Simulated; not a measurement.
# B4F8ScAu2In, PBE: a self-consistent calculation at fixed positions

Program: an electronic-structure code (development build), plane waves with its own PAW datasets. The cell is a stack of two films. It was generated, and needn't be a real material.

## Input

Lengths are in Å, energies in eV and positions fractional. Keys for the starting density, mixing and convergence are left out.

```yaml
crystal:
  lattice:
    - [4.965445, -0.064278, 0.067648]
    - [-0.684702, 5.085633, 0.001536]
    - [0.158815, 0.022109, 11.589175]
  atoms:
    - { symbol: B, position: [0.289686, 0.750564, 0.581178] }
    - { symbol: B, position: [0.819922, 0.021615, 0.259831] }
    - { symbol: B, position: [0.337421, 0.48749, 0.487402] }
    - { symbol: B, position: [0.78841, 0.265706, 0.186174] }
    - { symbol: F, position: [0.489586, 0.840771, 0.03336] }
    - { symbol: F, position: [0.623462, 0.899463, 0.362106] }
    - { symbol: F, position: [0.134995, 0.383034, 0.411932] }
    - { symbol: F, position: [0.993239, 0.385547, 0.117431] }
    - { symbol: F, position: [0.12937, 0.899272, 0.557798] }
    - { symbol: F, position: [0.021602, 0.885705, 0.253118] }
    - { symbol: F, position: [0.529531, 0.411418, 0.518032] }
    - { symbol: F, position: [0.615091, 0.402551, 0.211755] }
    - { symbol: Sc, position: [0.370951, 0.941486, 0.745175] }
    - { symbol: Au, position: [0.357573, 0.415311, 0.873863] }
    - { symbol: Au, position: [0.86052, 0.92205, 0.869237] }
    - { symbol: In, position: [0.854355, 0.438219, 0.749729] }
kpoints:
  mp_grid: { grid: [4, 4, 2], shift: [0.0, 0.0, 0.0] }
magnetization:
  spin_polarized: false
scf:
  occupations: { method: fermi_dirac, width: 0.0193 }
  lower_state_search: "off"
hamiltonian:
  pseudopotentials: { kind: paw }
  xc: pbe
basis:
  ecutwfc: 420
```

## Result

- Free energy: -41121.7956 eV per cell, -2570.1122 eV per atom (its zero depends on the PAW datasets)
- Energy extrapolated to zero smearing: -41121.7954 eV per cell
- Valence electrons: 130
- k-points at the start of the run: 20
- Spin: not polarised

Electrons near each atom are the smooth valence density's integral over a sphere (radii in Å: B 1.15, F 0.96, Sc 1.40, Au 1.40, In 1.40). The spheres may overlap, only waves up to 11 Å⁻¹ are summed, and the values aren't ionic charges.

| Atom | Electrons |
|---|---|
| B 1 | 4.76 |
| B 2 | 4.43 |
| B 3 | 6.00 |
| B 4 | 5.94 |
| F 5 | 6.55 |
| F 6 | 6.68 |
| F 7 | 6.78 |
| F 8 | 6.81 |
| F 9 | 6.92 |
| F 10 | 6.83 |
| F 11 | 6.99 |
| F 12 | 6.92 |
| Sc 13 | 9.54 |
| Au 14 | 17.71 |
| Au 15 | 17.71 |
| In 16 | 11.38 |

Long-wave Fourier components of the smooth valence density, as its integral over the cell times exp(-iG·r), in electrons:

| h k l | d, Å | Re | Im |
|---|---|---|---|
| 0 0 1 | 11.586 | 10.5 | 19.6 |
| 0 0 2 | 5.793 | -14.4 | 23.8 |
| 0 1 0 | 5.076 | -3.05 | 0.21 |
| 1 0 0 | 4.911 | -0.50 | 1.04 |
| 0 1 1 | 4.657 | -2.09 | -1.09 |
| 0 1 -1 | 4.642 | 4.83 | -0.65 |
| 1 0 1 | 4.567 | 8.25 | 5.60 |
| 1 0 -1 | 4.477 | -7.60 | 11.8 |
| 0 0 3 | 3.862 | -28.5 | 5.41 |
| 0 1 2 | 3.826 | -4.77 | 7.77 |
| 1 -1 0 | 3.820 | 10.6 | 6.66 |
| 0 1 -2 | 3.810 | -3.62 | -1.15 |
| 1 0 2 | 3.798 | -11.3 | -17.7 |
| 1 0 -2 | 3.696 | -8.59 | -12.1 |

This state isn't known to be the ground state.
